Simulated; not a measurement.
# As4Te5, a composed functional: a self-consistent calculation at fixed positions

Program: an electronic-structure code (development build), plane waves with its own PAW datasets. The cell is a crystal's, with a point defect. It was generated, and needn't be a real material.

## Input

Lengths are in Å, energies in eV and positions fractional. Keys for the starting density, mixing and convergence are left out.

```yaml
crystal:
  lattice:
    - [-0.059187, 4.062745, -0.091882]
    - [7.283736, -2.137067, -0.050895]
    - [1.023438, 0.212387, -9.902494]
  atoms:
    - { symbol: As, position: [0.183171, 0.390474, 0.862907] }
    - { symbol: As, position: [0.793915, 0.613418, 0.13318] }
    - { symbol: As, position: [0.59518, 0.220777, 0.540853] }
    - { symbol: As, position: [0.430081, 0.774132, 0.446553] }
    - { symbol: Te, position: [0.00894, 0.071761, 0.716821] }
    - { symbol: Te, position: [0.955683, 0.952385, 0.295022] }
    - { symbol: Te, position: [0.763884, 0.553143, 0.670114] }
    - { symbol: Te, position: [0.196055, 0.451749, 0.337897] }
    - { symbol: Te, position: [0.588833, 0.246325, 0.035796] }
kpoints:
  mp_grid: { grid: [3, 2, 1], shift: [0, 0, 0] }
magnetization:
  spin_polarized: false
scf:
  occupations: { method: fermi_dirac }
hamiltonian:
  pseudopotentials: { kind: paw }
  xc: { exchange: pbe, correlation: pbe, exx: { coeff: 0.269 } }
basis:
  ecutwfc: 420
```

## Result

The hybrid ran on the mesh above. Its free energy and density were then corrected to a 5×3×2 mesh, by adding the change that a PBE run showed between the two meshes.

- Free energy: -54345.2838 eV per cell, -6038.3649 eV per atom (its zero depends on the PAW datasets)
- Valence electrons: 140
- k-points at the start of the run: 4
- Spin: not polarised

Electrons near each atom are the smooth valence density's integral over a sphere (radii in Å: As 1.40, Te 1.40). The spheres may overlap, only waves up to 11 Å⁻¹ are summed, and the values aren't ionic charges.

| Atom | Electrons |
|---|---|
| As 1 | 13.74 |
| As 2 | 13.54 |
| As 3 | 13.68 |
| As 4 | 13.81 |
| Te 5 | 13.96 |
| Te 6 | 14.06 |
| Te 7 | 13.99 |
| Te 8 | 13.95 |
| Te 9 | 14.01 |

Long-wave Fourier components of the smooth valence density, as its integral over the cell times exp(-iG·r), in electrons:

| h k l | d, Å | Re | Im |
|---|---|---|---|
| 0 0 1 | 9.880 | -16.2 | -3.55 |
| 0 1 0 | 7.203 | -16.8 | -15.5 |
| 0 1 1 | 6.175 | 9.30 | -14.1 |
| 0 1 -1 | 5.521 | -29.6 | -11.1 |
| 0 0 2 | 4.940 | -5.87 | -1.73 |
| 0 1 2 | 4.316 | -2.89 | -9.15 |
| 1 -1 0 | 3.941 | 11.4 | -3.03 |
| 1 0 0 | 3.872 | 5.18 | 11.2 |
| 0 1 -2 | 3.868 | -1.68 | -10.4 |
| 1 0 1 | 3.701 | 5.93 | 6.63 |
| 1 -1 1 | 3.677 | 8.05 | -8.98 |
| 1 -1 -1 | 3.645 | 5.01 | -13.2 |
| 0 2 0 | 3.601 | 4.98 | -4.13 |
| 0 2 1 | 3.519 | 10.0 | 1.55 |

This state isn't known to be the ground state.
